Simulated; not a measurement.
# H2Te6, a composed functional: a self-consistent calculation at fixed positions

Program: an electronic-structure code (development build), plane waves with its own PAW datasets. The cell is a known structure type with other elements put in, at an estimated volume, with no exact symmetry. It was generated, and needn't be a real material.

## Input

Lengths are in Å, energies in eV and positions fractional. Keys for the starting density, mixing and convergence are left out.

```yaml
crystal:
  lattice:
    - [3.221273, 5.58310772, 0.00266107]
    - [-3.2330724, 5.58991997, -0.00853952]
    - [0.0102579, -0.00310869, 5.91693166]
  atoms:
    - { symbol: H, position: [0.97083, 0.013205, 0.979976] }
    - { symbol: H, position: [0.025318, 0.001148, 0.520833] }
    - { symbol: Te, position: [0.310178, 0.682001, 0.249559] }
    - { symbol: Te, position: [0.34496, 0.993043, 0.765719] }
    - { symbol: Te, position: [0.003973, 0.31835, 0.243474] }
    - { symbol: Te, position: [0.679137, 0.305732, 0.743107] }
    - { symbol: Te, position: [0.692069, 0.982865, 0.256112] }
    - { symbol: Te, position: [0.999733, 0.677324, 0.737433] }
kpoints:
  mp_grid: { grid: [3, 3, 3], shift: [0.5, 0.5, 0.0] }
magnetization:
  spin_polarized: false
scf:
  occupations: { method: fermi_dirac }
  lower_state_search: "off"
hamiltonian:
  pseudopotentials: { kind: paw }
  xc: { exchange: rpbe, correlation: pbe }
basis:
  ecutwfc: 420
```

## Result

- Free energy: -41958.6523 eV per cell, -5244.8315 eV per atom (its zero depends on the PAW datasets)
- Energy extrapolated to zero smearing: -41958.5685 eV per cell
- Valence electrons: 98
- k-points at the start of the run: 14
- Spin: not polarised

Electrons near each atom are the smooth valence density's integral over a sphere (radii in Å: H 0.66, Te 1.40). The spheres may overlap, only waves up to 11 Å⁻¹ are summed, and the values aren't ionic charges.

| Atom | Electrons |
|---|---|
| H 1 | 0.49 |
| H 2 | 0.49 |
| Te 3 | 13.79 |
| Te 4 | 13.80 |
| Te 5 | 13.80 |
| Te 6 | 13.80 |
| Te 7 | 13.80 |
| Te 8 | 13.80 |

Long-wave Fourier components of the smooth valence density, as its integral over the cell times exp(-iG·r), in electrons:

| h k l | d, Å | Re | Im |
|---|---|---|---|
| 0 0 1 | 5.917 | -0.25 | 0.12 |
| 0 1 0 | 5.594 | 6.75 | 1.39 |
| 1 1 0 | 5.587 | 3.43 | 2.35 |
| 1 0 0 | 5.584 | 5.44 | 0.77 |
| 0 1 -1 | 4.072 | -0.21 | -1.57 |
| 1 0 1 | 4.066 | -1.88 | -4.48 |
| 1 1 -1 | 4.064 | 0.49 | -1.78 |
| 1 1 1 | 4.060 | -1.81 | -3.14 |
| 0 1 1 | 4.058 | 2.31 | -0.03 |
| 1 0 -1 | 4.056 | 0.44 | 1.30 |
| 1 2 0 | 3.229 | -28.2 | -1.43 |
| 1 -1 0 | 3.227 | -29.1 | 1.98 |
| 2 1 0 | 3.223 | -26.6 | 0.88 |
| 0 0 2 | 2.958 | -53.5 | -0.54 |

This state isn't known to be the ground state.
